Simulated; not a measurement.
# Ga2H2Ge2Ca2Ho2Pb6, PBE: a self-consistent calculation at fixed positions

Program: an electronic-structure code (development build), plane waves with its own PAW datasets. The cell is a stack of two films. It was generated, and needn't be a real material.

## Input

Lengths are in Å, energies in eV and positions fractional. Keys for the starting density, mixing and convergence are left out.

```yaml
crystal:
  lattice:
    - [4.532818, -0.012699, 0.017372]
    - [0.013618, -4.856419, -0.093463]
    - [0.067646, 0.339383, 17.519055]
  atoms:
    - { symbol: Ga, position: [0.098977, 0.232511, 0.089759] }
    - { symbol: Ga, position: [0.577107, 0.242273, 0.285218] }
    - { symbol: H, position: [0.058475, 0.594357, 0.096713] }
    - { symbol: H, position: [0.600305, 0.591504, 0.289699] }
    - { symbol: Ge, position: [0.593849, 0.059877, 0.033011] }
    - { symbol: Ge, position: [0.070849, 0.096364, 0.22433] }
    - { symbol: Ca, position: [0.576989, 0.662713, 0.16124] }
    - { symbol: Ca, position: [0.046884, 0.685466, 0.357571] }
    - { symbol: Ho, position: [0.784403, 0.060234, 0.612703] }
    - { symbol: Ho, position: [0.78357, 0.086707, 0.901544] }
    - { symbol: Pb, position: [0.286639, 0.575594, 0.611029] }
    - { symbol: Pb, position: [0.299631, 0.57428, 0.906138] }
    - { symbol: Pb, position: [0.306886, 0.0681, 0.467935] }
    - { symbol: Pb, position: [0.280077, 0.092003, 0.764725] }
    - { symbol: Pb, position: [0.81298, 0.586276, 0.455596] }
    - { symbol: Pb, position: [0.792963, 0.578499, 0.760387] }
kpoints:
  mp_grid: { grid: [4, 4, 1], shift: [0.5, 0.0, 0.0] }
magnetization:
  spin_polarized: false
scf:
  occupations: { method: fermi_dirac }
  lower_state_search: "off"
hamiltonian:
  pseudopotentials: { kind: paw }
  xc: pbe
basis:
  ecutwfc: 420
```

## Result

- Free energy: -113891.9067 eV per cell, -7118.2442 eV per atom (its zero depends on the PAW datasets)
- Energy extrapolated to zero smearing: -113891.1874 eV per cell
- Valence electrons: 202
- k-points at the start of the run: 8
- Spin: not polarised

Electrons near each atom are the smooth valence density's integral over a sphere (radii in Å: Ga 1.40, H 0.66, Ge 1.40, Ca 1.40, Ho 1.40, Pb 1.40). The spheres may overlap, only waves up to 11 Å⁻¹ are summed, and the values aren't ionic charges.

| Atom | Electrons |
|---|---|
| Ga 1 | 12.09 |
| Ga 2 | 12.05 |
| H 3 | 0.63 |
| H 4 | 0.67 |
| Ge 5 | 13.01 |
| Ge 6 | 12.94 |
| Ca 7 | 8.40 |
| Ca 8 | 9.18 |
| Ho 9 | 18.92 |
| Ho 10 | 19.07 |
| Pb 11 | 12.05 |
| Pb 12 | 12.02 |
| Pb 13 | 12.08 |
| Pb 14 | 12.07 |
| Pb 15 | 12.44 |
| Pb 16 | 12.04 |

Long-wave Fourier components of the smooth valence density, as its integral over the cell times exp(-iG·r), in electrons:

| h k l | d, Å | Re | Im |
|---|---|---|---|
| 0 0 1 | 17.509 | 1.00 | 9.34 |
| 0 0 2 | 8.754 | 1.22 | -0.88 |
| 0 0 3 | 5.836 | -5.00 | 13.4 |
| 0 1 0 | 4.854 | 26.1 | -24.0 |
| 0 1 -1 | 4.724 | 18.9 | -17.5 |
| 0 1 1 | 4.631 | 3.70 | -14.7 |
| 1 0 0 | 4.533 | 3.54 | 14.4 |
| 1 0 1 | 4.396 | -14.2 | 0.30 |
| 1 0 -1 | 4.380 | 1.80 | 4.42 |
| 0 0 4 | 4.377 | -8.97 | 2.25 |
| 0 1 -2 | 4.316 | 14.9 | 12.2 |
| 0 1 2 | 4.177 | -0.71 | -5.92 |
| 1 0 2 | 4.038 | -7.86 | 3.31 |
| 1 0 -2 | 4.012 | -1.68 | 3.92 |

This state isn't known to be the ground state.
